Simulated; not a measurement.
# TbGa3, PBE +U: a self-consistent calculation at fixed positions

Program: an electronic-structure code (development build), plane waves with its own PAW datasets. The cell is a known structure type with other elements put in, then strained and with its atoms displaced. It was generated, and needn't be a real material.

## Input

Lengths are in Å, energies in eV and positions fractional. Keys for the starting density, mixing and convergence are left out.

```yaml
crystal:
  lattice:
    - [4.107094, -0.027881, 0.038318]
    - [-0.027881, 4.202129, 0.106586]
    - [0.038318, 0.106586, 4.216332]
  atoms:
    - { symbol: Tb, position: [0.008384, 0.994955, 0.981773], spin: 6.0 }
    - { symbol: Ga, position: [0.990608, 0.475499, 0.481883], spin: 0.0 }
    - { symbol: Ga, position: [0.501318, 0.987913, 0.478048], spin: 0.0 }
    - { symbol: Ga, position: [0.507054, 0.48285, 0.000136], spin: 0.0 }
kpoints:
  mp_grid: { grid: [5, 4, 4], shift: [0.5, 0.5, 0.0] }
magnetization:
  spin_polarized: true
scf:
  occupations: { method: methfessel_paxton, width: 0.0206 }
hamiltonian:
  pseudopotentials: { kind: paw }
  xc: pbe
  hubbard: { projectors: atomic, sites: [{ species: Tb, l: f, u_eff: 3.74 }] }
basis:
  ecutwfc: 420
```

## Result

- Free energy: -21294.3477 eV per cell, -5323.5869 eV per atom (its zero depends on the PAW datasets)
- Energy extrapolated to zero smearing: -21294.3477 eV per cell
- Valence electrons: 58
- k-points at the start of the run: 40
- Spin: collinear
- Total spin moment of the cell: about 6.0 μB

Electrons near each atom are the smooth valence density's integral over a sphere (radii in Å: Tb 1.40, Ga 1.40). The spheres may overlap, only waves up to 11 Å⁻¹ are summed, and the values aren't ionic charges. The spin moments are the program's own, from other spheres that don't overlap.

| Atom | Electrons | Spin moment, μB |
|---|---|---|
| Tb 1 | 16.93 | 6.01 |
| Ga 2 | 12.06 | -0.03 |
| Ga 3 | 12.07 | -0.03 |
| Ga 4 | 12.07 | -0.02 |

Eigenvalues of the Hubbard occupation matrices (spin up; spin down):

- Tb 1 4f: 1.00 1.00 1.00 1.00 1.00 1.00 1.00; 0.01 0.01 0.01 0.01 0.02 0.02 0.99

Long-wave Fourier components of the smooth valence density, as its integral over the cell times exp(-iG·r), in electrons:

| h k l | d, Å | Re | Im |
|---|---|---|---|
| 0 0 1 | 4.212 | 3.80 | -1.02 |
| 0 1 0 | 4.198 | 3.89 | -1.51 |
| 1 0 0 | 4.106 | 3.62 | 0.42 |
| 0 1 1 | 3.052 | 2.27 | 1.19 |
| 1 0 1 | 2.968 | 2.36 | 0.72 |
| 1 -1 0 | 2.956 | 2.22 | -0.70 |
| 1 1 0 | 2.915 | 2.42 | -2.17 |
| 1 0 -1 | 2.913 | 1.98 | -2.28 |
| 0 1 -1 | 2.900 | 2.21 | -0.98 |
| 1 1 1 | 2.453 | 32.9 | 5.61 |
| 1 -1 -1 | 2.445 | 32.9 | -6.51 |
| 1 -1 1 | 2.395 | 32.8 | -0.35 |
| 1 1 -1 | 2.344 | 32.2 | -0.49 |
| 0 0 2 | 2.106 | 28.9 | 5.37 |

This state isn't known to be the ground state. An open f shell has many self-consistent states, and a run often ends in a higher one.
